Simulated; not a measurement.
# O, PBE: a self-consistent calculation at fixed positions

Program: an electronic-structure code (development build), plane waves with its own PAW datasets. The system is an isolated atom, molecule or cluster in a periodic box.

## Input

Lengths are in Å, energies in eV and positions fractional. Keys for the starting density, mixing and convergence are left out.

```yaml
crystal:
  lattice:
    - [7.467201, 0.0, 0.0]
    - [0.0, 7.892, 0.0]
    - [0.0, 0.0, 5.683153]
  atoms:
    - { symbol: O, position: [0.900281, 0.612166, 0.175392] }
kpoints:
  mp_grid: { grid: [1, 1, 1], shift: [0.0, 0.0, 0.0] }
magnetization:
  spin_polarized: false
scf:
  occupations: { method: fermi_dirac }
  lower_state_search: "off"
hamiltonian:
  pseudopotentials: { kind: paw }
  xc: pbe
basis:
  ecutwfc: 420
```

## Result

- Free energy: -560.3322 eV per cell, -560.3322 eV per atom (its zero depends on the PAW datasets)
- Energy extrapolated to zero smearing: -560.1412 eV per cell
- Valence electrons: 6
- k-points at the start of the run: 1
- Spin: not polarised

Electrons near each atom are the smooth valence density's integral over a sphere (radii in Å: O 0.95). The spheres may overlap, only waves up to 11 Å⁻¹ are summed, and the values aren't ionic charges.

| Atom | Electrons |
|---|---|
| O 1 | 5.00 |

Long-wave Fourier components of the smooth valence density, as its integral over the cell times exp(-iG·r), in electrons:

| h k l | d, Å | Re | Im |
|---|---|---|---|
| 0 1 0 | 7.892 | -4.32 | 3.67 |
| 1 0 0 | 7.467 | 4.56 | 3.30 |
| 0 0 1 | 5.683 | 2.43 | -4.81 |
| 1 1 0 | 5.424 | -5.31 | 0.42 |
| 1 -1 0 | 5.424 | -1.26 | -5.18 |
| 0 1 1 | 4.612 | 1.19 | 4.96 |
| 0 1 -1 | 4.612 | -4.71 | -1.98 |
| 1 0 1 | 4.522 | 4.51 | -2.32 |
| 1 0 -1 | 4.522 | -0.80 | 5.01 |
| 0 2 0 | 3.946 | 0.78 | -4.76 |
| 1 1 1 | 3.924 | -1.83 | 4.45 |
| 1 1 -1 | 3.924 | -2.50 | -4.11 |
| 1 -1 1 | 3.924 | -4.69 | -1.09 |
| 1 -1 -1 | 3.924 | 3.66 | -3.13 |

This state isn't known to be the ground state.
